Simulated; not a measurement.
# Ag6Te4Rb2, a composed functional: a self-consistent calculation at fixed positions

Program: an electronic-structure code (development build), plane waves with its own PAW datasets. The cell is strained, with displaced atoms. It was generated, and needn't be a real material.

## Input

Lengths are in Å, energies in eV and positions fractional. Keys for the starting density, mixing and convergence are left out.

```yaml
crystal:
  lattice:
    - [0.021469, 4.627487, 0.038669]
    - [8.876772, -2.272948, 0.366168]
    - [3.263155, -0.053958, -8.437481]
  atoms:
    - { symbol: Ag, position: [0.712868, 0.397154, 0.53377] }
    - { symbol: Ag, position: [0.398252, 0.610966, 0.471297] }
    - { symbol: Te, position: [0.473008, 0.050136, 0.742758] }
    - { symbol: Te, position: [0.501397, 0.977238, 0.207035] }
    - { symbol: Te, position: [0.208492, 0.387499, 0.318494] }
    - { symbol: Te, position: [0.81465, 0.592768, 0.691871] }
    - { symbol: Ag, position: [0.070635, 0.098504, 0.649381] }
    - { symbol: Ag, position: [0.942429, 0.891522, 0.389502] }
    - { symbol: Rb, position: [0.067055, 0.282338, 0.955174] }
    - { symbol: Rb, position: [0.83617, 0.764134, 0.059068] }
    - { symbol: Ag, position: [0.530984, 0.178773, 0.382842] }
    - { symbol: Ag, position: [0.427753, 0.830424, 0.624045] }
kpoints:
  mp_grid: { grid: [4, 2, 2], shift: [0.0, 0.5, 0.5] }
magnetization:
  spin_polarized: false
scf:
  occupations: { method: fermi_dirac, width: 0.1159 }
  lower_state_search: "off"
hamiltonian:
  pseudopotentials: { kind: paw }
  xc: { exchange: r2scan, correlation: pbesol }
basis:
  ecutwfc: 500
```

## Result

- Free energy: -80264.1912 eV per cell, -6688.6826 eV per atom (its zero depends on the PAW datasets)
- Energy extrapolated to zero smearing: -80264.1908 eV per cell
- Valence electrons: 196
- k-points at the start of the run: 8
- Spin: not polarised

Electrons near each atom are the smooth valence density's integral over a sphere (radii in Å: Ag 1.40, Te 1.40, Rb 1.40). The spheres may overlap, only waves up to 11 Å⁻¹ are summed, and the values aren't ionic charges.

| Atom | Electrons |
|---|---|
| Ag 1 | 18.14 |
| Ag 2 | 18.08 |
| Te 3 | 14.68 |
| Te 4 | 14.20 |
| Te 5 | 14.19 |
| Te 6 | 14.19 |
| Ag 7 | 18.48 |
| Ag 8 | 18.00 |
| Rb 9 | 7.47 |
| Rb 10 | 7.47 |
| Ag 11 | 18.10 |
| Ag 12 | 18.09 |

Long-wave Fourier components of the smooth valence density, as its integral over the cell times exp(-iG·r), in electrons:

| h k l | d, Å | Re | Im |
|---|---|---|---|
| 0 0 1 | 8.570 | -78.9 | 4.25 |
| 0 1 0 | 8.428 | 21.1 | -2.68 |
| 0 1 1 | 7.287 | 1.02 | 0.40 |
| 0 1 -1 | 5.230 | 13.3 | -1.78 |
| 1 0 0 | 4.478 | -24.7 | 0.99 |
| 1 -1 0 | 4.446 | -3.52 | -6.46 |
| 0 1 2 | 4.436 | -12.0 | -2.69 |
| 0 2 1 | 4.377 | 20.2 | 5.57 |
| 0 0 2 | 4.285 | -2.02 | -7.55 |
| 0 2 0 | 4.214 | 14.2 | 1.74 |
| 1 -1 -1 | 4.118 | -13.0 | 12.6 |
| 1 0 1 | 4.087 | 13.7 | 5.59 |
| 1 0 -1 | 3.860 | 23.8 | -5.31 |
| 1 -1 1 | 3.795 | 9.43 | 2.25 |

This state isn't known to be the ground state.
